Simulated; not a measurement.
# Pb6U2, PBE: a self-consistent calculation at fixed positions

Program: an electronic-structure code (development build), plane waves with its own PAW datasets. The cell matches entry 1538056 of the Crystallography Open Database, at 1.013 times its volume per atom.

## Input

Lengths are in Å, energies in eV and positions fractional. Keys for the starting density, mixing and convergence are left out.

```yaml
crystal:
  lattice:
    - [4.80367274, 4.80367274, 0.0]
    - [4.80367274, -4.80367274, 0.0]
    - [0.0, 0.0, 4.80367274]
  atoms:
    - { symbol: Pb, position: [0.25, 0.75, 0.5] }
    - { symbol: Pb, position: [0.75, 0.25, 0.5] }
    - { symbol: Pb, position: [0.25, 0.25, 0.5] }
    - { symbol: Pb, position: [0.75, 0.75, 0.5] }
    - { symbol: Pb, position: [0.0, 0.5, 0.0] }
    - { symbol: Pb, position: [0.5, 0.0, 0.0] }
    - { symbol: U, position: [0.0, 0.0, 0.0] }
    - { symbol: U, position: [0.5, 0.5, 0.0] }
kpoints:
  mp_grid: { grid: [3, 3, 4], shift: [0.5, 0.5, 0.5] }
magnetization:
  spin_polarized: true
scf:
  occupations: { method: fermi_dirac }
hamiltonian:
  pseudopotentials: { kind: paw }
  xc: pbe
basis:
  ecutwfc: 420
```

## Result

- Free energy: -99618.7444 eV per cell, -12452.3431 eV per atom (its zero depends on the PAW datasets)
- Energy extrapolated to zero smearing: -99618.4715 eV per cell
- Valence electrons: 112
- k-points at the start of the run: 18 (the crystal's symmetry wasn't imposed)
- Spin: collinear
- Total spin moment of the cell: about 0.0 μB

Electrons near each atom are the smooth valence density's integral over a sphere (radii in Å: Pb 1.40, U 1.40). The spheres may overlap, only waves up to 11 Å⁻¹ are summed, and the values aren't ionic charges. The spin moments are the program's own, from other spheres that don't overlap.

| Atom | Electrons | Spin moment, μB |
|---|---|---|
| Pb 1 | 12.10 | 0.00 |
| Pb 2 | 12.10 | 0.00 |
| Pb 3 | 12.10 | 0.00 |
| Pb 4 | 12.10 | 0.00 |
| Pb 5 | 12.10 | 0.00 |
| Pb 6 | 12.10 | 0.00 |
| U 7 | 10.87 | -2.51 |
| U 8 | 10.87 | 2.51 |

Long-wave Fourier components of the smooth valence density, as the integral over the cell of the density times exp(-iG·r), in electrons:

| h k l | d, Å | Re | Im |
|---|---|---|---|
| 0 0 1 | 4.804 | -2.52 | 0.00 |
| 1 1 0 | 4.804 | -2.49 | 0.00 |
| 1 -1 0 | 4.804 | -2.49 | 0.00 |
| 0 2 0 | 3.397 | -3.83 | 0.00 |
| 1 1 1 | 3.397 | -3.84 | 0.00 |
| 1 1 -1 | 3.397 | -3.84 | 0.00 |
| 1 -1 1 | 3.397 | -3.84 | 0.00 |
| 1 -1 -1 | 3.397 | -3.84 | 0.00 |
| 2 0 0 | 3.397 | -3.83 | 0.00 |
| 0 2 1 | 2.773 | 50.6 | 0.00 |
| 0 2 -1 | 2.773 | 50.6 | 0.00 |
| 2 0 1 | 2.773 | 50.6 | 0.00 |
| 2 0 -1 | 2.773 | 50.6 | 0.00 |
| 0 0 2 | 2.402 | 41.2 | 0.00 |

This state isn't known to be the ground state. An open f shell has many self-consistent states, and a run often ends in a higher one.
